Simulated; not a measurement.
# Br6Ir2O8As2Dy2, PBE: a self-consistent calculation at fixed positions

Program: an electronic-structure code (development build), plane waves with its own PAW datasets. The cell is a stack of two films. It was generated, and needn't be a real material.

## Input

Lengths are in Å, energies in eV and positions fractional. Keys for the starting density, mixing and convergence are left out.

```yaml
crystal:
  lattice:
    - [6.697241, -0.00103, 0.005307]
    - [-1.768602, -5.90146, 0.043656]
    - [0.008053, -0.077423, 10.178096]
  atoms:
    - { symbol: Br, position: [0.943516, 0.497604, 0.072711] }
    - { symbol: Br, position: [0.4833, 0.535821, 0.110894] }
    - { symbol: Br, position: [0.197924, 0.431149, 0.446597] }
    - { symbol: Br, position: [0.672572, 0.394485, 0.421641] }
    - { symbol: Ir, position: [0.484121, 0.714273, 0.361542] }
    - { symbol: Ir, position: [0.625963, 0.236285, 0.162256] }
    - { symbol: Br, position: [0.345701, 0.974418, 0.265782] }
    - { symbol: Br, position: [0.802135, 0.979329, 0.274394] }
    - { symbol: O, position: [0.660736, 0.196733, 0.587086] }
    - { symbol: O, position: [0.199068, 0.320166, 0.61065] }
    - { symbol: O, position: [0.313849, 0.80975, 0.599501] }
    - { symbol: O, position: [0.009545, 0.476589, 0.76488] }
    - { symbol: O, position: [0.061121, 0.049185, 0.829708] }
    - { symbol: O, position: [0.735526, 0.748205, 0.649517] }
    - { symbol: O, position: [0.452291, 0.459048, 0.825277] }
    - { symbol: O, position: [0.545907, 0.948444, 0.801259] }
    - { symbol: As, position: [0.563809, 0.960877, 0.657749] }
    - { symbol: As, position: [0.182768, 0.335613, 0.765023] }
    - { symbol: Dy, position: [0.785453, 0.683275, 0.857526] }
    - { symbol: Dy, position: [0.39345, 0.101044, 0.965021] }
kpoints:
  mp_grid: { grid: [3, 3, 2], shift: [0.0, 0.0, 0.5] }
magnetization:
  spin_polarized: false
scf:
  occupations: { method: fermi_dirac }
  lower_state_search: "off"
hamiltonian:
  pseudopotentials: { kind: paw }
  xc: pbe
basis:
  ecutwfc: 420
```

## Result

- Free energy: -76016.5843 eV per cell, -3800.8292 eV per atom (its zero depends on the PAW datasets)
- Energy extrapolated to zero smearing: -76015.7076 eV per cell
- Valence electrons: 194
- k-points at the start of the run: 9
- Spin: not polarised

Electrons near each atom are the smooth valence density's integral over a sphere (radii in Å: Br 1.40, Ir 1.40, O 0.95, As 1.40, Dy 1.40). The spheres may overlap, only waves up to 11 Å⁻¹ are summed, and the values aren't ionic charges.

| Atom | Electrons |
|---|---|
| Br 1 | 6.20 |
| Br 2 | 6.24 |
| Br 3 | 6.45 |
| Br 4 | 6.04 |
| Ir 5 | 16.02 |
| Ir 6 | 16.29 |
| Br 7 | 6.48 |
| Br 8 | 6.20 |
| O 9 | 5.87 |
| O 10 | 5.97 |
| O 11 | 5.56 |
| O 12 | 5.77 |
| O 13 | 5.61 |
| O 14 | 5.55 |
| O 15 | 5.64 |
| O 16 | 6.15 |
| As 17 | 17.49 |
| As 18 | 16.58 |
| Dy 19 | 17.85 |
| Dy 20 | 17.99 |

Long-wave Fourier components of the smooth valence density, as its integral over the cell times exp(-iG·r), in electrons:

| h k l | d, Å | Re | Im |
|---|---|---|---|
| 0 0 1 | 10.177 | 9.18 | 31.0 |
| 1 0 0 | 6.416 | -48.3 | 7.68 |
| 0 1 0 | 5.901 | 2.61 | -7.37 |
| 1 0 1 | 5.442 | 11.0 | 19.7 |
| 1 0 -1 | 5.413 | -4.24 | -12.5 |
| 1 -1 0 | 5.140 | -4.99 | 4.76 |
| 0 1 1 | 5.139 | -0.78 | -12.2 |
| 0 0 2 | 5.089 | -26.1 | 8.44 |
| 0 1 -1 | 5.072 | 4.71 | -15.5 |
| 1 -1 -1 | 4.604 | 16.8 | -55.4 |
| 1 -1 1 | 4.572 | 0.70 | -21.9 |
| 1 0 2 | 3.998 | 0.81 | -2.53 |
| 1 0 -2 | 3.975 | -11.3 | -13.9 |
| 0 1 2 | 3.883 | -21.3 | -15.2 |

This state isn't known to be the ground state.
